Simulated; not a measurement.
# BeK4As2, a composed functional: a self-consistent calculation at fixed positions

Program: an electronic-structure code (development build), plane waves with its own PAW datasets. The cell matches entry 8104384 of the Crystallography Open Database, at 0.973 times its volume per atom.

## Input

Lengths are in Å, energies in eV and positions fractional. Keys for the starting density, mixing and convergence are left out.

```yaml
crystal:
  lattice:
    - [2.814559, 4.874959, 0.0]
    - [-2.814559, 4.874959, 0.0]
    - [0.0, -3.24997, 8.521911]
  atoms:
    - { symbol: Be, position: [0.0, 0.0, 0.0] }
    - { symbol: K, position: [0.37615, 0.37615, 0.12845] }
    - { symbol: K, position: [0.62385, 0.62385, 0.87155] }
    - { symbol: As, position: [0.07985, 0.07985, 0.23955] }
    - { symbol: As, position: [0.92015, 0.92015, 0.76045] }
    - { symbol: K, position: [0.20833, 0.20833, 0.62499] }
    - { symbol: K, position: [0.79167, 0.79167, 0.37501] }
kpoints:
  mp_grid: { grid: [4, 4, 2], shift: [0.5, 0.5, 0.0] }
magnetization:
  spin_polarized: false
scf:
  occupations: { method: fermi_dirac }
  lower_state_search: "off"
hamiltonian:
  pseudopotentials: { kind: paw }
  xc: { exchange: r2scan, correlation: pbe }
basis:
  ecutwfc: 500
```

## Result

- Free energy: -15995.8654 eV per cell, -2285.1236 eV per atom (its zero depends on the PAW datasets)
- Energy extrapolated to zero smearing: -15995.8654 eV per cell
- Valence electrons: 68
- k-points at the start of the run: 12
- Spin: not polarised

Electrons near each atom are the smooth valence density's integral over a sphere (radii in Å: Be 1.31, K 1.40, As 1.40). The spheres may overlap, only waves up to 11 Å⁻¹ are summed, and the values aren't ionic charges.

| Atom | Electrons |
|---|---|
| Be 1 | 2.14 |
| K 2 | 7.85 |
| K 3 | 7.85 |
| As 4 | 14.16 |
| As 5 | 14.16 |
| K 6 | 7.85 |
| K 7 | 7.85 |

Long-wave Fourier components of the smooth valence density, as its integral over the cell times exp(-iG·r), in electrons:

| h k l | d, Å | Re | Im |
|---|---|---|---|
| 0 0 1 | 8.522 | 3.37 | 0.00 |
| 0 1 0 | 4.789 | 17.7 | 0.00 |
| 1 0 0 | 4.789 | 17.7 | 0.00 |
| 1 1 -1 | 4.789 | 17.7 | 0.00 |
| 1 1 0 | 4.555 | 3.41 | 0.00 |
| 0 1 -1 | 4.555 | 3.41 | 0.00 |
| 1 0 -1 | 4.555 | 3.41 | 0.00 |
| 0 0 2 | 4.261 | -24.2 | 0.00 |
| 0 1 1 | 3.876 | -15.2 | 0.00 |
| 1 0 1 | 3.876 | -15.2 | 0.00 |
| 1 1 -2 | 3.876 | -15.2 | 0.00 |
| 0 1 -2 | 3.528 | 2.22 | 0.00 |
| 1 0 -2 | 3.528 | 2.22 | 0.00 |
| 1 1 1 | 3.528 | 2.22 | 0.00 |

This state isn't known to be the ground state.
